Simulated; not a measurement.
# Ho2Ti2O8, a composed functional: a self-consistent calculation at fixed positions

Program: an electronic-structure code (development build), plane waves with its own PAW datasets. The cell is a known structure type with other elements put in, at an estimated volume. It was generated, and needn't be a real material.

## Input

Lengths are in Å, energies in eV and positions fractional. Keys for the starting density, mixing and convergence are left out.

```yaml
crystal:
  lattice:
    - [-0.39070919, 0.0, 4.93859081]
    - [5.26476676, 0.0, 0.0]
    - [2.43702879, 5.42916535, 2.4692959]
  atoms:
    - { symbol: Ho, position: [0.8795, 0.1295, 0.241] }
    - { symbol: Ho, position: [0.1205, 0.8705, 0.759] }
    - { symbol: Ti, position: [0.35512, 0.60512, 0.28976] }
    - { symbol: Ti, position: [0.64488, 0.39488, 0.71024] }
    - { symbol: O, position: [0.48529, 0.29239, 0.43382] }
    - { symbol: O, position: [0.08089, 0.77379, 0.43382] }
    - { symbol: O, position: [0.51471, 0.70761, 0.56618] }
    - { symbol: O, position: [0.91911, 0.22621, 0.56618] }
    - { symbol: O, position: [0.78553, 0.44563, 0.91294] }
    - { symbol: O, position: [0.30153, 0.14143, 0.91294] }
    - { symbol: O, position: [0.21447, 0.55437, 0.08706] }
    - { symbol: O, position: [0.69847, 0.85857, 0.08706] }
kpoints:
  mp_grid: { grid: [4, 4, 4], shift: [0.0, 0.0, 0.0] }
magnetization:
  spin_polarized: false
scf:
  occupations: { method: fermi_dirac }
  lower_state_search: "off"
hamiltonian:
  pseudopotentials: { kind: paw }
  xc: { exchange: { rpbe: 0.25, pbe: 0.75 }, correlation: pbesol }
basis:
  ecutwfc: 420
```

## Result

- Free energy: -32241.2856 eV per cell, -2686.7738 eV per atom (its zero depends on the PAW datasets)
- Energy extrapolated to zero smearing: -32240.6124 eV per cell
- Valence electrons: 114
- k-points at the start of the run: 24
- Spin: not polarised

Electrons near each atom are the smooth valence density's integral over a sphere (radii in Å: Ho 1.40, Ti 1.40, O 0.95). The spheres may overlap, only waves up to 11 Å⁻¹ are summed, and the values aren't ionic charges.

| Atom | Electrons |
|---|---|
| Ho 1 | 18.92 |
| Ho 2 | 18.92 |
| Ti 3 | 12.65 |
| Ti 4 | 12.65 |
| O 5 | 5.69 |
| O 6 | 5.69 |
| O 7 | 5.69 |
| O 8 | 5.69 |
| O 9 | 5.71 |
| O 10 | 5.71 |
| O 11 | 5.71 |
| O 12 | 5.71 |

Long-wave Fourier components of the smooth valence density, as its integral over the cell times exp(-iG·r), in electrons:

| h k l | d, Å | Re | Im |
|---|---|---|---|
| 0 0 1 | 5.429 | -4.17 | 0.00 |
| 0 1 1 | 4.725 | -3.88 | 0.00 |
| 0 1 0 | 4.725 | 3.88 | 0.00 |
| 1 0 0 | 4.495 | 10.6 | 0.00 |
| 1 0 1 | 4.495 | 10.6 | 0.00 |
| 1 -1 -1 | 3.084 | -42.8 | 0.00 |
| 1 -1 1 | 3.084 | 42.8 | 0.00 |
| 0 1 2 | 2.980 | -7.97 | 0.00 |
| 0 1 -1 | 2.980 | 7.97 | 0.00 |
| 1 1 2 | 2.920 | -39.8 | 0.00 |
| 1 1 0 | 2.920 | 39.8 | 0.00 |
| 1 0 2 | 2.919 | -1.70 | 0.00 |
| 1 0 -1 | 2.919 | -1.70 | 0.00 |
| 0 0 2 | 2.715 | -17.6 | 0.00 |

This state isn't known to be the ground state.
